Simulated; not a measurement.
# H4O4Pb3AsBr4, PBE: a self-consistent calculation at fixed positions

Program: an electronic-structure code (development build), plane waves with its own PAW datasets. The cell is a crystal's, with a point defect. It was generated, and needn't be a real material.

## Input

Lengths are in Å, energies in eV and positions fractional. Keys for the starting density, mixing and convergence are left out.

```yaml
crystal:
  lattice:
    - [7.441363, -0.048562, 0.052809]
    - [-0.026861, 4.127501, -0.054677]
    - [0.071605, -0.13403, 10.30794]
  atoms:
    - { symbol: H, position: [0.292243, 0.257399, 0.393498] }
    - { symbol: H, position: [0.204082, 0.759171, 0.88915] }
    - { symbol: H, position: [0.799291, 0.241234, 0.119828] }
    - { symbol: H, position: [0.694965, 0.749314, 0.609223] }
    - { symbol: O, position: [0.380067, 0.244231, 0.467117] }
    - { symbol: O, position: [0.126077, 0.747601, 0.956947] }
    - { symbol: O, position: [0.87638, 0.24951, 0.040029] }
    - { symbol: O, position: [0.613418, 0.752718, 0.540618] }
    - { symbol: Pb, position: [0.191972, 0.256533, 0.083726] }
    - { symbol: Pb, position: [0.308782, 0.751835, 0.581607] }
    - { symbol: As, position: [0.695937, 0.245106, 0.418271] }
    - { symbol: Pb, position: [0.79784, 0.745979, 0.922417] }
    - { symbol: Br, position: [0.050854, 0.756713, 0.317644] }
    - { symbol: Br, position: [0.447159, 0.227495, 0.823346] }
    - { symbol: Br, position: [0.555483, 0.751416, 0.176915] }
    - { symbol: Br, position: [0.947456, 0.23652, 0.679199] }
kpoints:
  mp_grid: { grid: [3, 4, 2], shift: [0.0, 0.5, 0.0] }
magnetization:
  spin_polarized: false
scf:
  occupations: { method: fermi_dirac }
  lower_state_search: "off"
hamiltonian:
  pseudopotentials: { kind: paw }
  xc: pbe
total_charge: 1
basis:
  ecutwfc: 420
```

## Result

- Free energy: -54049.3223 eV per cell, -3378.0826 eV per atom (its zero depends on the PAW datasets)
- Energy extrapolated to zero smearing: -54049.3073 eV per cell
- Valence electrons: 112
- k-points at the start of the run: 12
- Spin: not polarised

Electrons near each atom are the smooth valence density's integral over a sphere (radii in Å: H 0.66, O 0.95, Pb 1.40, As 1.40, Br 1.40). The spheres may overlap, only waves up to 11 Å⁻¹ are summed, and the values aren't ionic charges.

| Atom | Electrons |
|---|---|
| H 1 | 0.93 |
| H 2 | 1.23 |
| H 3 | 0.98 |
| H 4 | 1.12 |
| O 5 | 5.71 |
| O 6 | 5.84 |
| O 7 | 5.77 |
| O 8 | 5.75 |
| Pb 9 | 11.76 |
| Pb 10 | 11.80 |
| As 11 | 13.08 |
| Pb 12 | 11.75 |
| Br 13 | 5.95 |
| Br 14 | 6.00 |
| Br 15 | 5.92 |
| Br 16 | 5.93 |

Long-wave Fourier components of the smooth valence density, as its integral over the cell times exp(-iG·r), in electrons:

| h k l | d, Å | Re | Im |
|---|---|---|---|
| 0 0 1 | 10.305 | -0.73 | -0.69 |
| 1 0 0 | 7.440 | -1.26 | 1.52 |
| 1 0 1 | 6.072 | 22.5 | -1.53 |
| 1 0 -1 | 5.993 | 19.9 | -0.08 |
| 0 0 2 | 5.152 | 30.2 | 0.60 |
| 1 0 2 | 4.263 | -20.3 | 0.61 |
| 1 0 -2 | 4.209 | 17.6 | 1.90 |
| 0 1 0 | 4.126 | 1.31 | -1.87 |
| 0 1 -1 | 3.865 | 9.52 | 1.48 |
| 0 1 1 | 3.796 | -11.8 | 2.63 |
| 2 0 0 | 3.720 | -17.8 | -1.81 |
| 1 -1 0 | 3.628 | -2.87 | 0.43 |
| 1 1 0 | 3.589 | 1.59 | 0.08 |
| 2 0 1 | 3.515 | -13.8 | 1.01 |

This state isn't known to be the ground state.
